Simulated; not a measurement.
# Si2Ni2Y, PBE: a self-consistent calculation at fixed positions

Program: an electronic-structure code (development build), plane waves with its own PAW datasets. The cell is strained, with displaced atoms. It was generated, and needn't be a real material.

## Input

Lengths are in Å, energies in eV and positions fractional. Keys for the starting density, mixing and convergence are left out.

```yaml
crystal:
  lattice:
    - [-0.022711, 4.070665, -0.108047]
    - [4.163712, -0.022711, 0.006853]
    - [2.062236, 2.154293, -4.797322]
  atoms:
    - { symbol: Si, position: [0.343301, 0.381249, 0.248009] }
    - { symbol: Si, position: [0.627627, 0.626517, 0.739456] }
    - { symbol: Ni, position: [0.759006, 0.236344, 0.490457] }
    - { symbol: Ni, position: [0.259689, 0.740181, 0.499601] }
    - { symbol: "Y", position: [0.005607, 0.990413, 0.012447] }
kpoints:
  mp_grid: { grid: [5, 5, 4], shift: [0.5, 0.0, 0.0] }
magnetization:
  spin_polarized: false
scf:
  occupations: { method: fermi_dirac }
  lower_state_search: "off"
hamiltonian:
  pseudopotentials: { kind: paw }
  xc: pbe
basis:
  ecutwfc: 420
```

## Result

- Free energy: -16803.6591 eV per cell, -3360.7318 eV per atom (its zero depends on the PAW datasets)
- Energy extrapolated to zero smearing: -16803.6057 eV per cell
- Valence electrons: 55
- k-points at the start of the run: 51
- Spin: not polarised

Electrons near each atom are the smooth valence density's integral over a sphere (radii in Å: Si 1.40, Ni 1.38, Y 1.40). The spheres may overlap, only waves up to 11 Å⁻¹ are summed, and the values aren't ionic charges.

| Atom | Electrons |
|---|---|
| Si 1 | 3.69 |
| Si 2 | 3.59 |
| Ni 3 | 17.88 |
| Ni 4 | 17.83 |
| Y 5 | 8.86 |

Long-wave Fourier components of the smooth valence density, as its integral over the cell times exp(-iG·r), in electrons:

| h k l | d, Å | Re | Im |
|---|---|---|---|
| 0 0 1 | 4.742 | -24.2 | -1.62 |
| 0 1 0 | 3.816 | 4.35 | 0.49 |
| 1 0 1 | 3.812 | 4.75 | -1.17 |
| 0 1 1 | 3.808 | 2.92 | -0.29 |
| 1 0 0 | 3.666 | 4.23 | -0.43 |
| 1 -1 0 | 2.925 | -19.7 | 3.36 |
| 1 1 1 | 2.893 | -19.9 | -1.29 |
| 1 0 2 | 2.563 | 3.48 | -0.67 |
| 1 -1 1 | 2.536 | 29.0 | -3.25 |
| 0 1 -1 | 2.521 | 5.33 | 0.54 |
| 0 1 2 | 2.514 | 6.66 | -0.13 |
| 1 1 2 | 2.511 | 28.7 | 1.37 |
| 1 -1 -1 | 2.445 | 27.7 | -4.07 |
| 1 0 -1 | 2.433 | 3.98 | 0.29 |

This state isn't known to be the ground state.
